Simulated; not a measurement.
# Pb5Ca, r2SCAN: a self-consistent calculation at fixed positions

Program: an electronic-structure code (development build), plane waves with its own PAW datasets. The cell is a known structure type with other elements put in, at an estimated volume. It was generated, and needn't be a real material.

## Input

Lengths are in Å, energies in eV and positions fractional. Keys for the starting density, mixing and convergence are left out.

```yaml
crystal:
  lattice:
    - [3.239583, 5.611118, 0.0]
    - [-3.239583, 5.611118, 0.0]
    - [0.0, 0.0, 5.287746]
  atoms:
    - { symbol: Pb, position: [0.3333, 0.3334, 0.0] }
    - { symbol: Pb, position: [0.6666, 0.6667, 0.0] }
    - { symbol: Pb, position: [0.5, 0.5, 0.5] }
    - { symbol: Pb, position: [0.5, 0.0, 0.5] }
    - { symbol: Pb, position: [0.0, 0.5, 0.5] }
    - { symbol: Ca, position: [0.0, 0.0, 0.0] }
kpoints:
  mp_grid: { grid: [3, 3, 4], shift: [0.0, 0.0, 0.5] }
magnetization:
  spin_polarized: false
scf:
  occupations: { method: fermi_dirac, width: 0.126 }
  lower_state_search: "off"
hamiltonian:
  pseudopotentials: { kind: paw }
  xc: r2scan
basis:
  ecutwfc: 500
```

## Result

- Free energy: -61426.4517 eV per cell, -10237.7420 eV per atom (its zero depends on the PAW datasets)
- Energy extrapolated to zero smearing: -61426.3748 eV per cell
- Valence electrons: 80
- k-points at the start of the run: 8
- Spin: not polarised

Electrons near each atom are the smooth valence density's integral over a sphere (radii in Å: Pb 1.40, Ca 1.40). The spheres may overlap, only waves up to 11 Å⁻¹ are summed, and the values aren't ionic charges.

| Atom | Electrons |
|---|---|
| Pb 1 | 12.05 |
| Pb 2 | 12.05 |
| Pb 3 | 12.07 |
| Pb 4 | 12.07 |
| Pb 5 | 12.07 |
| Ca 6 | 8.22 |

Long-wave Fourier components of the smooth valence density, as its integral over the cell times exp(-iG·r), in electrons:

| h k l | d, Å | Re | Im |
|---|---|---|---|
| 1 0 0 | 5.611 | -15.0 | 0.00 |
| 0 1 0 | 5.611 | -15.0 | 0.00 |
| 1 1 0 | 5.611 | -15.0 | 0.00 |
| 0 0 1 | 5.288 | -3.46 | 0.00 |
| 0 1 1 | 3.848 | 6.53 | 0.00 |
| 0 1 -1 | 3.848 | 6.53 | 0.00 |
| 1 0 1 | 3.848 | 6.53 | 0.00 |
| 1 0 -1 | 3.848 | 6.53 | 0.00 |
| 1 1 1 | 3.848 | 6.53 | 0.00 |
| 1 1 -1 | 3.848 | 6.53 | 0.00 |
| 1 -1 0 | 3.240 | 13.8 | 0.01 |
| 2 1 0 | 3.240 | 13.8 | 0.01 |
| 1 2 0 | 3.240 | 13.8 | -0.01 |
| 2 0 0 | 2.806 | 19.1 | 0.00 |

This state isn't known to be the ground state.
